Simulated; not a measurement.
# CeCl, HSE06: a self-consistent calculation at fixed positions

Program: an electronic-structure code (development build), plane waves with its own PAW datasets. The cell is a known structure type with other elements put in, then strained and with its atoms displaced. It was generated, and needn't be a real material.

## Input

Lengths are in Å, energies in eV and positions fractional. Keys for the starting density, mixing and convergence are left out.

```yaml
crystal:
  lattice:
    - [0.015589, 2.990146, 2.925056]
    - [3.042775, 0.028507, 2.912138]
    - [3.033279, 2.967732, 0.038003]
  atoms:
    - { symbol: Ce, position: [0.98743, 0.013998, 0.982118] }
    - { symbol: Cl, position: [0.469402, 0.405934, 0.591657] }
kpoints:
  mp_grid: { grid: [3, 3, 3], shift: [0, 0, 0] }
magnetization:
  spin_polarized: false
scf:
  occupations: { method: fermi_dirac, width: 0.0554 }
hamiltonian:
  pseudopotentials: { kind: paw }
  xc: hse06
basis:
  ecutwfc: 420
```

## Result

The hybrid ran on the mesh above. Its free energy and density were then corrected to a 5×5×5 mesh, by adding the change that a PBE run showed between the two meshes.

- Free energy: -7660.4975 eV per cell, -3830.2487 eV per atom (its zero depends on the PAW datasets)
- Valence electrons: 19
- k-points at the start of the run: 14
- Spin: not polarised

Electrons near each atom are the smooth valence density's integral over a sphere (radii in Å: Ce 1.40, Cl 1.28). The spheres may overlap, only waves up to 11 Å⁻¹ are summed, and the values aren't ionic charges.

| Atom | Electrons |
|---|---|
| Ce 1 | 9.37 |
| Cl 2 | 6.37 |

Long-wave Fourier components of the smooth valence density, as its integral over the cell times exp(-iG·r), in electrons:

| h k l | d, Å | Re | Im |
|---|---|---|---|
| 1 1 1 | 3.454 | 1.57 | -0.29 |
| 1 0 0 | 3.430 | 1.54 | -0.36 |
| 0 1 0 | 3.409 | 2.15 | -2.82 |
| 0 0 1 | 3.394 | 2.08 | 2.90 |
| 0 1 1 | 3.030 | 8.13 | 0.16 |
| 1 0 1 | 2.964 | 7.48 | -0.40 |
| 1 1 0 | 2.899 | 6.53 | 2.24 |
| 1 1 2 | 2.121 | 3.57 | -0.22 |
| 1 -1 0 | 2.117 | 3.54 | -0.36 |
| 1 2 1 | 2.104 | 3.06 | 1.24 |
| 2 1 1 | 2.091 | 3.29 | 0.97 |
| 1 0 -1 | 2.086 | 3.00 | 1.09 |
| 0 1 -1 | 2.055 | 2.23 | 1.08 |
| 1 2 2 | 1.824 | -0.03 | -0.12 |

A later search on this cell and these settings reached a state 27 meV per atom lower, so the state above isn't the ground state.
